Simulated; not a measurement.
# Hf2C2O8, r2SCAN: a self-consistent calculation at fixed positions

Program: an electronic-structure code (development build), plane waves with its own PAW datasets. The cell is a known structure type with other elements put in, at an estimated volume, with no exact symmetry. It was generated, and needn't be a real material.

## Input

Lengths are in Å, energies in eV and positions fractional. Keys for the starting density, mixing and convergence are left out.

```yaml
crystal:
  lattice:
    - [-3.21550855, 3.13332323, 2.76143396]
    - [3.32521929, -3.19182613, 2.94683407]
    - [3.23894446, 3.21526204, -2.82591353]
  atoms:
    - { symbol: Hf, position: [0.856362, 0.112199, 0.745355] }
    - { symbol: Hf, position: [0.11695, 0.869412, 0.248059] }
    - { symbol: C, position: [0.371387, 0.628392, 0.749103] }
    - { symbol: C, position: [0.621325, 0.372279, 0.249125] }
    - { symbol: O, position: [0.262235, 0.209469, 0.068606] }
    - { symbol: O, position: [0.178753, 0.623782, 0.930409] }
    - { symbol: O, position: [0.631046, 0.206602, 0.430376] }
    - { symbol: O, position: [0.185418, 0.249189, 0.564744] }
    - { symbol: O, position: [0.736543, 0.813239, 0.939701] }
    - { symbol: O, position: [0.787588, 0.734172, 0.432166] }
    - { symbol: O, position: [0.374881, 0.803054, 0.561663] }
    - { symbol: O, position: [0.799095, 0.348419, 0.056084] }
kpoints:
  mp_grid: { grid: [4, 4, 4], shift: [0.0, 0.5, 0.0] }
magnetization:
  spin_polarized: false
scf:
  occupations: { method: fermi_dirac, width: 0.0704 }
  lower_state_search: "off"
hamiltonian:
  pseudopotentials: { kind: paw }
  xc: r2scan
basis:
  ecutwfc: 500
```

## Result

- Free energy: -36521.8760 eV per cell, -3043.4897 eV per atom (its zero depends on the PAW datasets)
- Energy extrapolated to zero smearing: -36521.8760 eV per cell
- Valence electrons: 108
- k-points at the start of the run: 32
- Spin: not polarised

Electrons near each atom are the smooth valence density's integral over a sphere (radii in Å: Hf 1.40, C 1.06, O 0.95). The spheres may overlap, only waves up to 11 Å⁻¹ are summed, and the values aren't ionic charges.

| Atom | Electrons |
|---|---|
| Hf 1 | 24.52 |
| Hf 2 | 24.30 |
| C 3 | 3.87 |
| C 4 | 4.07 |
| O 5 | 5.83 |
| O 6 | 5.77 |
| O 7 | 5.86 |
| O 8 | 5.73 |
| O 9 | 5.85 |
| O 10 | 5.77 |
| O 11 | 5.86 |
| O 12 | 5.79 |

Long-wave Fourier components of the smooth valence density, as its integral over the cell times exp(-iG·r), in electrons:

| h k l | d, Å | Re | Im |
|---|---|---|---|
| 0 0 1 | 4.580 | -0.23 | -0.18 |
| 1 -1 0 | 4.544 | -0.45 | 1.13 |
| 0 1 0 | 4.388 | 25.5 | 0.72 |
| 0 1 -1 | 4.287 | -23.8 | -1.79 |
| 1 0 -1 | 4.226 | 25.7 | 1.19 |
| 1 0 0 | 4.200 | 23.3 | 2.93 |
| 1 -1 -1 | 3.280 | 45.5 | 1.38 |
| 1 -1 1 | 3.174 | -45.8 | -1.88 |
| 1 1 -1 | 2.852 | 1.04 | 2.59 |
| 1 -2 0 | 2.635 | -9.47 | 0.94 |
| 0 1 1 | 2.628 | 9.80 | 1.07 |
| 1 -2 1 | 2.584 | -12.4 | 0.59 |
| 1 0 -2 | 2.577 | -9.61 | -0.11 |
| 0 1 -2 | 2.563 | -10.4 | -0.02 |

This state isn't known to be the ground state.
